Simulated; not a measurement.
# Be15, a composed functional: a self-consistent calculation at fixed positions

Program: an electronic-structure code (development build), plane waves with its own PAW datasets. The cell is a known structure type with other elements put in, at an estimated volume, with no exact symmetry. It was generated, and needn't be a real material.

## Input

Lengths are in Å, energies in eV and positions fractional. Keys for the starting density, mixing and convergence are left out.

```yaml
crystal:
  lattice:
    - [4.19003611, -0.0068523, 0.00398424]
    - [-1.91125735, 7.08544456, 0.0033983]
    - [-0.75070621, -0.15103419, 4.09759568]
  atoms:
    - { symbol: Be, position: [0.734192, 0.365255, 0.180586] }
    - { symbol: Be, position: [0.240516, 0.623418, 0.787648] }
    - { symbol: Be, position: [0.034879, 0.008935, 0.996694] }
    - { symbol: Be, position: [0.916971, 0.118505, 0.47874] }
    - { symbol: Be, position: [0.111624, 0.877015, 0.512906] }
    - { symbol: Be, position: [0.837206, 0.406918, 0.678969] }
    - { symbol: Be, position: [0.138485, 0.584287, 0.298748] }
    - { symbol: Be, position: [0.156066, 0.311313, 0.040948] }
    - { symbol: Be, position: [0.840461, 0.667039, 0.964138] }
    - { symbol: Be, position: [0.526444, 0.131442, 0.828091] }
    - { symbol: Be, position: [0.456863, 0.870356, 0.134137] }
    - { symbol: Be, position: [0.428437, 0.119518, 0.349487] }
    - { symbol: Be, position: [0.581729, 0.866435, 0.675147] }
    - { symbol: Be, position: [0.306706, 0.377605, 0.569726] }
    - { symbol: Be, position: [0.692446, 0.640849, 0.426064] }
kpoints:
  mp_grid: { grid: [5, 3, 5], shift: [0.0, 0.0, 0.0] }
magnetization:
  spin_polarized: false
scf:
  occupations: { method: gaussian, width: 0.0302 }
  lower_state_search: "off"
hamiltonian:
  pseudopotentials: { kind: paw }
  xc: { exchange: pbe, correlation: lda }
basis:
  ecutwfc: 420
```

## Result

- Free energy: -1433.5669 eV per cell, -95.5711 eV per atom (its zero depends on the PAW datasets)
- Energy extrapolated to zero smearing: -1433.5661 eV per cell
- Valence electrons: 30
- k-points at the start of the run: 38
- Spin: not polarised

Electrons near each atom are the smooth valence density's integral over a sphere (radii in Å: Be 1.31). The spheres may overlap, only waves up to 11 Å⁻¹ are summed, and the values aren't ionic charges.

| Atom | Electrons |
|---|---|
| Be 1 | 2.41 |
| Be 2 | 2.48 |
| Be 3 | 2.28 |
| Be 4 | 2.25 |
| Be 5 | 2.33 |
| Be 6 | 2.55 |
| Be 7 | 2.61 |
| Be 8 | 2.29 |
| Be 9 | 2.34 |
| Be 10 | 2.30 |
| Be 11 | 2.24 |
| Be 12 | 2.68 |
| Be 13 | 2.57 |
| Be 14 | 2.40 |
| Be 15 | 2.36 |

Long-wave Fourier components of the smooth valence density, as its integral over the cell times exp(-iG·r), in electrons:

| h k l | d, Å | Re | Im |
|---|---|---|---|
| 0 1 0 | 7.078 | -0.17 | -0.09 |
| 0 0 1 | 4.098 | -0.95 | 0.17 |
| 1 0 0 | 3.976 | 0.50 | -0.36 |
| 1 -1 0 | 3.939 | -1.44 | -0.40 |
| 0 1 -1 | 3.604 | 0.50 | -0.06 |
| 0 2 0 | 3.539 | 0.36 | -0.23 |
| 0 1 1 | 3.492 | -0.22 | -0.05 |
| 1 0 -1 | 3.156 | 0.60 | 0.17 |
| 1 1 0 | 3.131 | -1.32 | -0.33 |
| 1 -1 -1 | 3.099 | 0.50 | -0.08 |
| 1 -2 0 | 3.078 | 0.67 | -0.03 |
| 0 2 -1 | 2.728 | 0.11 | 0.04 |
| 1 1 -1 | 2.705 | 0.05 | -0.27 |
| 1 -1 1 | 2.637 | -0.98 | -0.13 |

This state isn't known to be the ground state.
